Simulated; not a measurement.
# O10, PBE: a self-consistent calculation at fixed positions

Program: an electronic-structure code (development build), plane waves with its own PAW datasets. The cell is a known structure type with other elements put in, then strained and with its atoms displaced. It was generated, and needn't be a real material.

## Input

Lengths are in Å, energies in eV and positions fractional. Keys for the starting density, mixing and convergence are left out.

```yaml
crystal:
  lattice:
    - [-0.004967, 2.588578, -0.013928]
    - [5.207114, -1.304277, -0.040471]
    - [1.224926, 0.023552, -4.853382]
  atoms:
    - { symbol: O, position: [0.098191, 0.199479, 0.203998] }
    - { symbol: O, position: [0.917479, 0.843972, 0.793577] }
    - { symbol: O, position: [0.65987, 0.327612, 0.6919] }
    - { symbol: O, position: [0.322787, 0.668391, 0.34829] }
    - { symbol: O, position: [0.17628, 0.333062, 0.901721] }
    - { symbol: O, position: [0.8273, 0.669276, 0.131974] }
    - { symbol: O, position: [0.148412, 0.359006, 0.438418] }
    - { symbol: O, position: [0.873705, 0.653071, 0.570218] }
    - { symbol: O, position: [0.469596, 0.983715, 0.751805] }
    - { symbol: O, position: [0.524747, 0.03394, 0.250288] }
kpoints:
  mp_grid: { grid: [7, 4, 4], shift: [0.0, 0.5, 0.0] }
magnetization:
  spin_polarized: false
scf:
  occupations: { method: gaussian, width: 0.0245 }
  lower_state_search: "off"
hamiltonian:
  pseudopotentials: { kind: paw }
  xc: pbe
basis:
  ecutwfc: 420
```

## Result

- Free energy: -5623.2922 eV per cell, -562.3292 eV per atom (its zero depends on the PAW datasets)
- Energy extrapolated to zero smearing: -5623.2910 eV per cell
- Valence electrons: 60
- k-points at the start of the run: 56
- Spin: not polarised

Electrons near each atom are the smooth valence density's integral over a sphere (radii in Å: O 0.95). The spheres may overlap, only waves up to 11 Å⁻¹ are summed, and the values aren't ionic charges.

| Atom | Electrons |
|---|---|
| O 1 | 5.74 |
| O 2 | 5.74 |
| O 3 | 5.56 |
| O 4 | 5.62 |
| O 5 | 5.63 |
| O 6 | 5.52 |
| O 7 | 5.64 |
| O 8 | 5.64 |
| O 9 | 5.76 |
| O 10 | 5.63 |

Long-wave Fourier components of the smooth valence density, as its integral over the cell times exp(-iG·r), in electrons:

| h k l | d, Å | Re | Im |
|---|---|---|---|
| 0 1 0 | 5.035 | -1.64 | -0.93 |
| 0 0 1 | 4.842 | -3.62 | 0.06 |
| 0 1 1 | 4.039 | 5.29 | -0.42 |
| 0 1 -1 | 3.117 | 4.32 | -2.67 |
| 0 2 0 | 2.517 | -7.03 | 0.56 |
| 1 -1 0 | 2.511 | 0.46 | -0.35 |
| 0 2 1 | 2.509 | -14.2 | 2.64 |
| 1 0 0 | 2.503 | 3.24 | -0.82 |
| 0 1 2 | 2.436 | -8.97 | 0.62 |
| 0 0 2 | 2.421 | -11.0 | 0.47 |
| 1 0 1 | 2.293 | -3.95 | 0.26 |
| 1 -1 -1 | 2.279 | -2.62 | -0.02 |
| 1 -1 1 | 2.182 | 11.4 | -0.07 |
| 1 0 -1 | 2.160 | 6.50 | 0.66 |

This state isn't known to be the ground state.
